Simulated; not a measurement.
# YSbNi, PBE: a self-consistent calculation at fixed positions

Program: an electronic-structure code (development build), plane waves with its own PAW datasets. The cell is strained, with displaced atoms. It was generated, and needn't be a real material.

## Input

Lengths are in Å, energies in eV and positions fractional. Keys for the starting density, mixing and convergence are left out.

```yaml
crystal:
  lattice:
    - [0.015505, 3.195103, 3.193619]
    - [3.219348, -0.007771, 3.216895]
    - [3.211851, 3.210882, -0.000274]
  atoms:
    - { symbol: "Y", position: [0.504119, 0.483481, 0.494396] }
    - { symbol: Sb, position: [0.036001, 0.980032, 0.972925] }
    - { symbol: Ni, position: [0.21108, 0.259686, 0.296467] }
kpoints:
  mp_grid: { grid: [5, 5, 5], shift: [0.0, 0.5, 0.0] }
magnetization:
  spin_polarized: false
scf:
  occupations: { method: gaussian, width: 0.0425 }
  lower_state_search: "off"
hamiltonian:
  pseudopotentials: { kind: paw }
  xc: pbe
basis:
  ecutwfc: 420
```

## Result

- Free energy: -16175.3396 eV per cell, -5391.7799 eV per atom (its zero depends on the PAW datasets)
- Energy extrapolated to zero smearing: -16175.3396 eV per cell
- Valence electrons: 44
- k-points at the start of the run: 63
- Spin: not polarised

Electrons near each atom are the smooth valence density's integral over a sphere (radii in Å: Y 1.40, Sb 1.40, Ni 1.38). The spheres may overlap, only waves up to 11 Å⁻¹ are summed, and the values aren't ionic charges.

| Atom | Electrons |
|---|---|
| Y 1 | 9.00 |
| Sb 2 | 13.26 |
| Ni 3 | 17.75 |

Long-wave Fourier components of the smooth valence density, as the integral over the cell of the density times exp(-iG·r), in electrons:

| h k l | d, Å | Re | Im |
|---|---|---|---|
| 0 1 0 | 3.718 | 2.93 | -14.3 |
| 0 0 1 | 3.706 | -0.58 | -12.8 |
| 1 1 1 | 3.706 | 5.55 | 14.8 |
| 1 0 0 | 3.682 | 7.25 | -16.6 |
| 0 1 1 | 3.208 | 1.37 | 8.40 |
| 1 0 1 | 3.207 | 0.94 | 0.20 |
| 1 1 0 | 3.205 | 1.11 | -3.08 |
| 1 2 1 | 2.276 | 21.5 | 0.12 |
| 0 1 -1 | 2.275 | 21.6 | 2.61 |
| 1 1 2 | 2.271 | 20.7 | -2.40 |
| 1 -1 0 | 2.265 | 20.8 | 0.71 |
| 1 0 -1 | 2.259 | 19.6 | 3.10 |
| 2 1 1 | 2.259 | 21.5 | 0.83 |
| 1 2 0 | 1.940 | 1.70 | 9.73 |

This state isn't known to be the ground state. Spin polarisation was switched off, and a magnetic state may lie much lower.
